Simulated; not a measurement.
# Cs4P6, PBE: a self-consistent calculation at fixed positions

Program: an electronic-structure code (development build), plane waves with its own PAW datasets. The cell is strained, with displaced atoms. It was generated, and needn't be a real material.

## Input

Lengths are in Å, energies in eV and positions fractional. Keys for the starting density, mixing and convergence are left out.

```yaml
crystal:
  lattice:
    - [-4.909199, 0.169118, 4.784559]
    - [4.860655, 0.010353, 4.733268]
    - [-0.143672, 7.554277, 4.901522]
  atoms:
    - { symbol: Cs, position: [0.750177, 0.267958, 0.49451] }
    - { symbol: Cs, position: [0.261108, 0.740076, 0.48925] }
    - { symbol: P, position: [0.132093, 0.141967, 0.154091] }
    - { symbol: P, position: [0.249708, 0.280774, 0.852885] }
    - { symbol: P, position: [0.868045, 0.874579, 0.852855] }
    - { symbol: P, position: [0.723401, 0.72773, 0.124848] }
    - { symbol: P, position: [0.866599, 0.869882, 0.286069] }
    - { symbol: P, position: [0.140592, 0.125793, 0.722145] }
    - { symbol: Cs, position: [0.717711, 0.280893, 0.998348] }
    - { symbol: Cs, position: [0.286137, 0.720385, 0.003674] }
kpoints:
  mp_grid: { grid: [3, 3, 3], shift: [0.0, 0.0, 0.5] }
magnetization:
  spin_polarized: false
scf:
  occupations: { method: fermi_dirac }
  lower_state_search: "off"
hamiltonian:
  pseudopotentials: { kind: paw }
  xc: pbe
basis:
  ecutwfc: 420
```

## Result

- Free energy: -27221.3168 eV per cell, -2722.1317 eV per atom (its zero depends on the PAW datasets)
- Energy extrapolated to zero smearing: -27221.3098 eV per cell
- Valence electrons: 66
- k-points at the start of the run: 14
- Spin: not polarised

Electrons near each atom are the smooth valence density's integral over a sphere (radii in Å: Cs 1.40, P 1.39). The spheres may overlap, only waves up to 11 Å⁻¹ are summed, and the values aren't ionic charges.

| Atom | Electrons |
|---|---|
| Cs 1 | 6.69 |
| Cs 2 | 6.70 |
| P 3 | 4.64 |
| P 4 | 4.62 |
| P 5 | 4.95 |
| P 6 | 4.65 |
| P 7 | 4.51 |
| P 8 | 4.79 |
| Cs 9 | 6.72 |
| Cs 10 | 6.71 |

Long-wave Fourier components of the smooth valence density, as its integral over the cell times exp(-iG·r), in electrons:

| h k l | d, Å | Re | Im |
|---|---|---|---|
| 0 0 1 | 7.458 | 9.06 | -0.54 |
| 1 0 1 | 6.343 | 6.09 | 0.69 |
| 0 1 1 | 6.185 | 7.03 | 0.30 |
| 0 1 0 | 6.163 | 5.87 | -0.12 |
| 1 0 0 | 6.109 | 6.61 | -0.10 |
| 1 -1 0 | 4.883 | -1.26 | 1.07 |
| 1 1 1 | 4.756 | -4.81 | -0.66 |
| 1 -1 1 | 4.146 | 6.68 | 1.33 |
| 1 0 2 | 4.121 | -7.45 | 2.05 |
| 1 1 2 | 4.080 | 11.2 | 0.57 |
| 1 -1 -1 | 4.027 | 6.32 | -0.20 |
| 0 1 2 | 4.019 | -7.52 | 1.31 |
| 0 1 -1 | 4.001 | -5.41 | 0.05 |
| 1 1 0 | 3.943 | 11.5 | -0.95 |

This state isn't known to be the ground state.
